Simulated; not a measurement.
# In2Co3S, r2SCAN with spin-orbit coupling: a self-consistent calculation at fixed positions

Program: an electronic-structure code (development build), plane waves with its own PAW datasets. The cell is a crystal's, with a point defect. It was generated, and needn't be a real material.

## Input

Lengths are in Å, energies in eV and positions fractional. Keys for the starting density, mixing and convergence are left out.

```yaml
crystal:
  lattice:
    - [0.134436, -2.995988, 4.303836]
    - [2.556764, -1.649856, -4.264487]
    - [3.009596, 1.551133, 4.364989]
  atoms:
    - { symbol: In, position: [0.97651, 0.000505, 0.978585] }
    - { symbol: Co, position: [0.968037, 0.50679, 0.539329], spin: 3, spin_axis: [0.5448, 0.28079, 0.79016] }
    - { symbol: Co, position: [0.532012, 0.004015, 0.505768], spin: 3, spin_axis: [0.5448, 0.28079, 0.79016] }
    - { symbol: Co, position: [0.976923, 0.995805, 0.500906], spin: 3, spin_axis: [0.5448, 0.28079, 0.79016] }
    - { symbol: S, position: [0.342462, 0.751283, 0.175192] }
    - { symbol: In, position: [0.491115, 0.464749, 0.491695] }
kpoints:
  mp_grid: { grid: [4, 4, 4], shift: [0.0, 0.0, 0.5] }
magnetization:
  noncollinear: true
  spin_orbit: true
scf:
  occupations: { method: methfessel_paxton, width: 0.1303 }
hamiltonian:
  pseudopotentials: { kind: paw_fr }
  xc: r2scan
basis:
  ecutwfc: 500
```

## Result

- Free energy: -27499.3442 eV per cell, -4583.2240 eV per atom (its zero depends on the PAW datasets)
- Energy extrapolated to zero smearing: -27499.3464 eV per cell
- Valence electrons: 83
- k-points at the start of the run: 64
- Spin: spinor wavefunctions
- Total spin moment of the cell: about (2.6, 1.3, 3.8) μB

Electrons near each atom are the smooth valence density's integral over a sphere (radii in Å: In 1.40, Co 1.39, S 1.32). The spheres may overlap, only waves up to 11 Å⁻¹ are summed, and the values aren't ionic charges. The spin moments are the program's own, under a smooth weight round each atom that overlaps its neighbours', so an atom can show some of a neighbour's spin and they needn't add up to the total.

| Atom | Electrons | Spin moment (x, y, z), μB |
|---|---|---|
| In 1 | 11.51 | -0.01, 0.00, -0.01 |
| Co 2 | 16.60 | 0.90, 0.47, 1.31 |
| Co 3 | 16.93 | 0.82, 0.42, 1.19 |
| Co 4 | 16.69 | 0.88, 0.45, 1.28 |
| S 5 | 5.57 | 0.05, 0.02, 0.07 |
| In 6 | 11.62 | -0.03, -0.02, -0.05 |

Long-wave Fourier components of the smooth valence density, as its integral over the cell times exp(-iG·r), in electrons:

| h k l | d, Å | Re | Im |
|---|---|---|---|
| 0 0 1 | 4.560 | -42.0 | 1.32 |
| 0 1 0 | 4.399 | 14.9 | 2.55 |
| 1 -1 1 | 4.307 | 14.3 | 3.05 |
| 1 0 0 | 4.305 | 12.1 | 5.42 |
| 1 0 1 | 3.912 | -0.12 | -0.74 |
| 0 1 -1 | 3.779 | 0.33 | 4.25 |
| 1 -1 0 | 3.719 | 1.28 | 2.58 |
| 0 1 1 | 2.779 | 3.20 | 0.90 |
| 1 -1 2 | 2.755 | 3.99 | 10.3 |
| 1 0 -1 | 2.685 | 3.95 | -10.7 |
| 1 1 0 | 2.682 | 3.42 | 4.44 |
| 2 -1 1 | 2.619 | 3.58 | 5.11 |
| 1 -2 1 | 2.618 | 2.81 | -4.09 |
| 1 0 2 | 2.405 | 9.63 | 4.22 |

This state isn't known to be the ground state.
